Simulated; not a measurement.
# Si2Y, HSE06: a self-consistent calculation at fixed positions

Program: an electronic-structure code (development build), plane waves with its own PAW datasets. The cell is strained, with displaced atoms. It was generated, and needn't be a real material.

## Input

Lengths are in Å, energies in eV and positions fractional. Keys for the starting density, mixing and convergence are left out.

```yaml
crystal:
  lattice:
    - [3.830001, 0.118088, 0.022017]
    - [-1.812733, 3.307725, 0.031878]
    - [0.023676, 0.053251, 4.217107]
  atoms:
    - { symbol: Si, position: [0.335658, 0.653425, 0.507875] }
    - { symbol: Si, position: [0.680992, 0.362412, 0.508654] }
    - { symbol: "Y", position: [0.013784, 0.017837, 0.030194] }
kpoints:
  mp_grid: { grid: [3, 3, 3], shift: [0, 0, 0] }
magnetization:
  spin_polarized: false
scf:
  occupations: { method: fermi_dirac }
hamiltonian:
  pseudopotentials: { kind: paw }
  xc: hse06
basis:
  ecutwfc: 420
```

## Result

The hybrid ran on the mesh above. Its free energy and density were then corrected to a 5×5×4 mesh, by adding the change that a PBE run showed between the two meshes.

- Free energy: -5124.7595 eV per cell, -1708.2532 eV per atom (its zero depends on the PAW datasets)
- Valence electrons: 19
- k-points at the start of the run: 14
- Spin: not polarised

Electrons near each atom are the smooth valence density's integral over a sphere (radii in Å: Si 1.40, Y 1.40). The spheres may overlap, only waves up to 11 Å⁻¹ are summed, and the values aren't ionic charges.

| Atom | Electrons |
|---|---|
| Si 1 | 3.94 |
| Si 2 | 3.94 |
| Y 3 | 8.93 |

Long-wave Fourier components of the smooth valence density, as its integral over the cell times exp(-iG·r), in electrons:

| h k l | d, Å | Re | Im |
|---|---|---|---|
| 0 0 1 | 4.216 | 2.80 | -1.15 |
| 1 0 0 | 3.415 | 4.58 | -0.45 |
| 0 1 0 | 3.361 | 4.06 | -0.58 |
| 1 -1 0 | 3.240 | 4.60 | 0.15 |
| 1 0 1 | 2.682 | 5.07 | -1.32 |
| 0 1 1 | 2.661 | 5.20 | -1.43 |
| 1 0 -1 | 2.626 | 5.01 | 0.46 |
| 0 1 -1 | 2.597 | 5.12 | 0.34 |
| 1 -1 -1 | 2.573 | 4.62 | 0.93 |
| 1 -1 1 | 2.565 | 4.63 | -0.72 |
| 0 0 2 | 2.108 | 3.11 | -1.15 |
| 1 1 0 | 1.987 | 2.77 | -0.55 |
| 2 -1 0 | 1.912 | 2.40 | -0.15 |
| 1 -2 0 | 1.884 | 2.25 | 0.33 |

This state isn't known to be the ground state.
